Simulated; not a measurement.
# CsHgN3O6, a composed functional: a self-consistent calculation at fixed positions

Program: an electronic-structure code (development build), plane waves with its own PAW datasets. The cell is strained, with displaced atoms. It was generated, and needn't be a real material.

## Input

Lengths are in Å, energies in eV and positions fractional. Keys for the starting density, mixing and convergence are left out.

```yaml
crystal:
  lattice:
    - [5.617889, 0.056575, 0.123876]
    - [0.056575, 5.143238, -0.155716]
    - [0.123876, -0.155716, 5.282202]
  atoms:
    - { symbol: Cs, position: [0.001285, 0.003178, 0.996952] }
    - { symbol: Hg, position: [0.495549, 0.500733, 0.502361] }
    - { symbol: "N", position: [0.003966, 0.500256, 0.497862] }
    - { symbol: "N", position: [0.503818, 0.996428, 0.500001] }
    - { symbol: "N", position: [0.499936, 0.501212, 0.003435] }
    - { symbol: O, position: [0.003144, 0.237839, 0.501991] }
    - { symbol: O, position: [0.002981, 0.759189, 0.501558] }
    - { symbol: O, position: [0.500702, 0.000476, 0.241999] }
    - { symbol: O, position: [0.5023, 0.999594, 0.757781] }
    - { symbol: O, position: [0.240392, 0.498704, 0.995574] }
    - { symbol: O, position: [0.761975, 0.506166, 0.000206] }
kpoints:
  mp_grid: { grid: [3, 4, 4], shift: [0.0, 0.5, 0.5] }
magnetization:
  spin_polarized: false
scf:
  occupations: { method: fermi_dirac }
  lower_state_search: "off"
hamiltonian:
  pseudopotentials: { kind: paw }
  xc:
    exchange: { pbe: { weight: 1.0, kappa: 0.749, mu: 0.1285 } }
    correlation: lyp
basis:
  ecutwfc: 420
```

## Result

- Free energy: -23696.2398 eV per cell, -2154.2036 eV per atom (its zero depends on the PAW datasets)
- Energy extrapolated to zero smearing: -23696.0130 eV per cell
- Valence electrons: 80
- k-points at the start of the run: 24
- Spin: not polarised

Electrons near each atom are the smooth valence density's integral over a sphere (radii in Å: Cs 1.40, Hg 1.40, N 1.02, O 0.95). The spheres may overlap, only waves up to 11 Å⁻¹ are summed, and the values aren't ionic charges.

| Atom | Electrons |
|---|---|
| Cs 1 | 6.73 |
| Hg 2 | 18.52 |
| N 3 | 5.32 |
| N 4 | 5.25 |
| N 5 | 4.82 |
| O 6 | 5.62 |
| O 7 | 5.66 |
| O 8 | 5.60 |
| O 9 | 5.61 |
| O 10 | 5.50 |
| O 11 | 5.48 |

Long-wave Fourier components of the smooth valence density, as its integral over the cell times exp(-iG·r), in electrons:

| h k l | d, Å | Re | Im |
|---|---|---|---|
| 1 0 0 | 5.612 | -14.4 | -0.64 |
| 0 0 1 | 5.271 | -14.3 | 0.47 |
| 0 1 0 | 5.135 | -14.3 | 0.26 |
| 1 0 1 | 3.934 | 6.33 | 0.59 |
| 1 1 0 | 3.833 | 5.65 | 0.40 |
| 0 1 -1 | 3.795 | 5.50 | 0.03 |
| 1 0 -1 | 3.756 | 5.78 | 0.53 |
| 1 -1 0 | 3.746 | 5.95 | 0.89 |
| 0 1 1 | 3.572 | 5.03 | -0.18 |
| 1 -1 1 | 3.168 | -1.79 | -0.38 |
| 1 1 -1 | 3.120 | -1.89 | -0.69 |
| 1 1 1 | 3.080 | -2.20 | -0.25 |
| 1 -1 -1 | 2.950 | -1.57 | -0.78 |
| 2 0 0 | 2.806 | 31.1 | -0.02 |

This state isn't known to be the ground state.
